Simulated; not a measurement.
# Dy3Ag3V3, PBE +U: a self-consistent calculation at fixed positions

Program: an electronic-structure code (development build), plane waves with its own PAW datasets. The cell is a known structure type with other elements put in, at an estimated volume. It was generated, and needn't be a real material.

## Input

Lengths are in Å, energies in eV and positions fractional. Keys for the starting density, mixing and convergence are left out.

```yaml
crystal:
  lattice:
    - [3.76871383, 6.52760369, 0.0]
    - [-3.76871383, 6.52760369, 0.0]
    - [0.0, 0.0, 4.071254]
  atoms:
    - { symbol: Dy, position: [0.595, 0.405, 0.5], spin: 5.0 }
    - { symbol: Dy, position: [0.405, 0.0, 0.5], spin: -5.0 }
    - { symbol: Dy, position: [0.0, 0.595, 0.5], spin: 5.0 }
    - { symbol: Ag, position: [0.3333, 0.3334, 0.0], spin: 0.0 }
    - { symbol: Ag, position: [0.6667, 0.6666, 0.0], spin: 0.0 }
    - { symbol: Ag, position: [0.0, 0.0, 0.5], spin: 0.0 }
    - { symbol: V, position: [0.25, 0.75, 0.0], spin: -2.0 }
    - { symbol: V, position: [0.75, 0.0, 0.0], spin: 2.0 }
    - { symbol: V, position: [0.0, 0.25, 0.0], spin: -2.0 }
kpoints:
  mp_grid: { grid: [3, 3, 5], shift: [0.0, 0.0, 0.0] }
magnetization:
  spin_polarized: true
scf:
  occupations: { method: fermi_dirac, width: 0.0937 }
hamiltonian:
  pseudopotentials: { kind: paw }
  xc: pbe
  hubbard:
    projectors: all-electron-ortho-atomic
    sites: [{ species: V, l: d, u_eff: 5.5 }]
basis:
  ecutwfc: 420
```

## Result

- Free energy: -63315.4363 eV per cell, -7035.0485 eV per atom (its zero depends on the PAW datasets)
- Energy extrapolated to zero smearing: -63315.1810 eV per cell
- Valence electrons: 156
- k-points at the start of the run: 12
- Spin: collinear
- Total spin moment of the cell: about 0.6 μB

Electrons near each atom are the smooth valence density's integral over a sphere (radii in Å: Dy 1.40, Ag 1.40, V 1.40). The spheres may overlap, only waves up to 11 Å⁻¹ are summed, and the values aren't ionic charges. The spin moments are the program's own, from other spheres that don't overlap.

| Atom | Electrons | Spin moment, μB |
|---|---|---|
| Dy 1 | 17.79 | 4.59 |
| Dy 2 | 17.79 | -4.64 |
| Dy 3 | 17.79 | 4.59 |
| Ag 4 | 18.22 | -0.02 |
| Ag 5 | 18.22 | -0.02 |
| Ag 6 | 18.29 | -0.03 |
| V 7 | 11.94 | -3.04 |
| V 8 | 11.94 | 3.03 |
| V 9 | 11.94 | -3.04 |

Long-wave Fourier components of the smooth valence density, as its integral over the cell times exp(-iG·r), in electrons:

| h k l | d, Å | Re | Im |
|---|---|---|---|
| 0 1 0 | 6.528 | 0.06 | 0.00 |
| 1 0 0 | 6.528 | 0.08 | 0.00 |
| 1 1 0 | 6.528 | 0.08 | 0.00 |
| 0 0 1 | 4.071 | 0.04 | 0.00 |
| 1 2 0 | 3.769 | 15.2 | -10.4 |
| 1 -1 0 | 3.769 | 15.2 | -10.4 |
| 2 1 0 | 3.769 | 15.3 | 10.4 |
| 0 1 1 | 3.454 | -9.47 | 0.00 |
| 0 1 -1 | 3.454 | -9.47 | 0.00 |
| 1 0 1 | 3.454 | -9.44 | 0.01 |
| 1 0 -1 | 3.454 | -9.44 | 0.01 |
| 1 1 1 | 3.454 | -9.44 | 0.01 |
| 1 1 -1 | 3.454 | -9.44 | 0.01 |
| 0 2 0 | 3.264 | 14.3 | 0.00 |

This state isn't known to be the ground state. An open f shell has many self-consistent states, and a run often ends in a higher one.
